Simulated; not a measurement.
# O6W2, PBE: a self-consistent calculation at fixed positions

Program: an electronic-structure code (development build), plane waves with its own PAW datasets. The cell is strained, with displaced atoms. It was generated, and needn't be a real material.

## Input

Lengths are in Å, energies in eV and positions fractional. Keys for the starting density, mixing and convergence are left out.

```yaml
crystal:
  lattice:
    - [5.53306272, -0.03959602, -0.0218622]
    - [-0.03959602, 5.62730176, -0.18022351]
    - [-0.01473083, -0.12143523, 3.80928353]
  atoms:
    - { symbol: O, position: [0.25400139, 0.25811352, 0.45416099] }
    - { symbol: O, position: [0.74808406, 0.75106904, 0.53539057] }
    - { symbol: W, position: [0.25842016, 0.24744848, 0.9182623] }
    - { symbol: W, position: [0.73909997, 0.73782315, 0.06742843] }
    - { symbol: O, position: [0.00419111, 0.00647601, 0.00011764] }
    - { symbol: O, position: [0.49480727, 0.99685898, 0.00494069] }
    - { symbol: O, position: [0.49792438, 0.49727009, 0.98675418] }
    - { symbol: O, position: [0.00218486, 0.50717921, 0.97808456] }
kpoints:
  mp_grid: { grid: [3, 3, 5], shift: [0.5, 0.0, 0.5] }
magnetization:
  spin_polarized: false
scf:
  occupations: { method: fermi_dirac }
  lower_state_search: "off"
hamiltonian:
  pseudopotentials: { kind: paw }
  xc: pbe
basis:
  ecutwfc: 420
```

## Result

- Free energy: -24175.5034 eV per cell, -3021.9379 eV per atom (its zero depends on the PAW datasets)
- Energy extrapolated to zero smearing: -24175.5016 eV per cell
- Valence electrons: 64
- k-points at the start of the run: 23
- Spin: not polarised

Electrons near each atom are the smooth valence density's integral over a sphere (radii in Å: O 0.95, W 1.40). The spheres may overlap, only waves up to 11 Å⁻¹ are summed, and the values aren't ionic charges.

| Atom | Electrons |
|---|---|
| O 1 | 5.82 |
| O 2 | 5.81 |
| W 3 | 13.17 |
| W 4 | 13.09 |
| O 5 | 5.63 |
| O 6 | 5.67 |
| O 7 | 5.78 |
| O 8 | 5.66 |

Long-wave Fourier components of the smooth valence density, as its integral over the cell times exp(-iG·r), in electrons:

| h k l | d, Å | Re | Im |
|---|---|---|---|
| 0 1 0 | 5.618 | -0.87 | 0.01 |
| 1 0 0 | 5.532 | -1.46 | -0.50 |
| 1 -1 0 | 3.971 | 28.1 | -0.66 |
| 1 1 0 | 3.914 | -27.8 | -0.79 |
| 0 0 1 | 3.803 | 25.9 | 1.34 |
| 0 1 -1 | 3.247 | -4.72 | 1.03 |
| 1 0 -1 | 3.147 | -5.10 | -0.60 |
| 1 0 1 | 3.122 | 3.73 | 0.25 |
| 0 1 1 | 3.060 | 4.11 | -0.56 |
| 0 2 0 | 2.809 | -4.49 | -1.20 |
| 1 -1 1 | 2.802 | 3.59 | -0.64 |
| 1 1 -1 | 2.799 | -2.77 | -0.73 |
| 2 0 0 | 2.766 | -4.36 | -0.05 |
| 1 -1 -1 | 2.695 | 2.90 | -0.91 |

This state isn't known to be the ground state.
